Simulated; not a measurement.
# S3Bi4Cl4, a composed functional: a self-consistent calculation at fixed positions

Program: an electronic-structure code (development build), plane waves with its own PAW datasets. The cell is a crystal's, with a point defect. It was generated, and needn't be a real material.

## Input

Lengths are in Å, energies in eV and positions fractional. Keys for the starting density, mixing and convergence are left out.

```yaml
crystal:
  lattice:
    - [7.918994, -0.17812, -0.160445]
    - [-0.09182, 4.225923, -0.085319]
    - [-0.206839, -0.213367, 10.054545]
  atoms:
    - { symbol: S, position: [0.860523, 0.275945, 0.958083] }
    - { symbol: S, position: [0.698057, 0.821173, 0.429534] }
    - { symbol: S, position: [0.242593, 0.767364, 0.028818] }
    - { symbol: Bi, position: [0.129975, 0.202891, 0.861062] }
    - { symbol: Bi, position: [0.368487, 0.720811, 0.356541] }
    - { symbol: Bi, position: [0.583552, 0.221865, 0.616957] }
    - { symbol: Bi, position: [0.865833, 0.76538, 0.131228] }
    - { symbol: Cl, position: [0.535275, 0.288891, 0.20862] }
    - { symbol: Cl, position: [0.975213, 0.771788, 0.661152] }
    - { symbol: Cl, position: [0.04018, 0.288478, 0.322736] }
    - { symbol: Cl, position: [0.468161, 0.825564, 0.816396] }
kpoints:
  mp_grid: { grid: [3, 4, 2], shift: [0.5, 0.0, 0.5] }
magnetization:
  spin_polarized: false
scf:
  occupations: { method: fermi_dirac, width: 0.0242 }
  lower_state_search: "off"
hamiltonian:
  pseudopotentials: { kind: paw }
  xc: { exchange: b88, correlation: pbe }
basis:
  ecutwfc: 420
```

## Result

- Free energy: -56817.8898 eV per cell, -5165.2627 eV per atom (its zero depends on the PAW datasets)
- Energy extrapolated to zero smearing: -56817.8898 eV per cell
- Valence electrons: 106
- k-points at the start of the run: 12
- Spin: not polarised

Electrons near each atom are the smooth valence density's integral over a sphere (radii in Å: S 1.32, Bi 1.40, Cl 1.28). The spheres may overlap, only waves up to 11 Å⁻¹ are summed, and the values aren't ionic charges.

| Atom | Electrons |
|---|---|
| S 1 | 5.35 |
| S 2 | 5.13 |
| S 3 | 5.11 |
| Bi 4 | 12.68 |
| Bi 5 | 12.54 |
| Bi 6 | 12.57 |
| Bi 7 | 12.50 |
| Cl 8 | 6.16 |
| Cl 9 | 6.13 |
| Cl 10 | 6.12 |
| Cl 11 | 6.14 |

Long-wave Fourier components of the smooth valence density, as its integral over the cell times exp(-iG·r), in electrons:

| h k l | d, Å | Re | Im |
|---|---|---|---|
| 0 0 1 | 10.042 | 3.14 | -3.69 |
| 1 0 0 | 7.908 | -0.58 | 0.44 |
| 1 0 -1 | 6.344 | 16.8 | -5.50 |
| 1 0 1 | 6.089 | 21.9 | -2.55 |
| 0 0 2 | 5.021 | -7.61 | 4.48 |
| 1 0 -2 | 4.322 | -22.1 | 3.91 |
| 0 1 0 | 4.220 | 6.01 | 3.54 |
| 1 0 2 | 4.160 | 27.2 | 4.83 |
| 2 0 0 | 3.954 | 12.5 | 1.10 |
| 0 1 -1 | 3.951 | -13.7 | -8.90 |
| 0 1 1 | 3.832 | 16.3 | 6.61 |
| 1 -1 0 | 3.795 | -1.14 | 1.84 |
| 2 0 -1 | 3.733 | -25.6 | 0.24 |
| 1 1 0 | 3.655 | 0.99 | 0.39 |

This state isn't known to be the ground state.
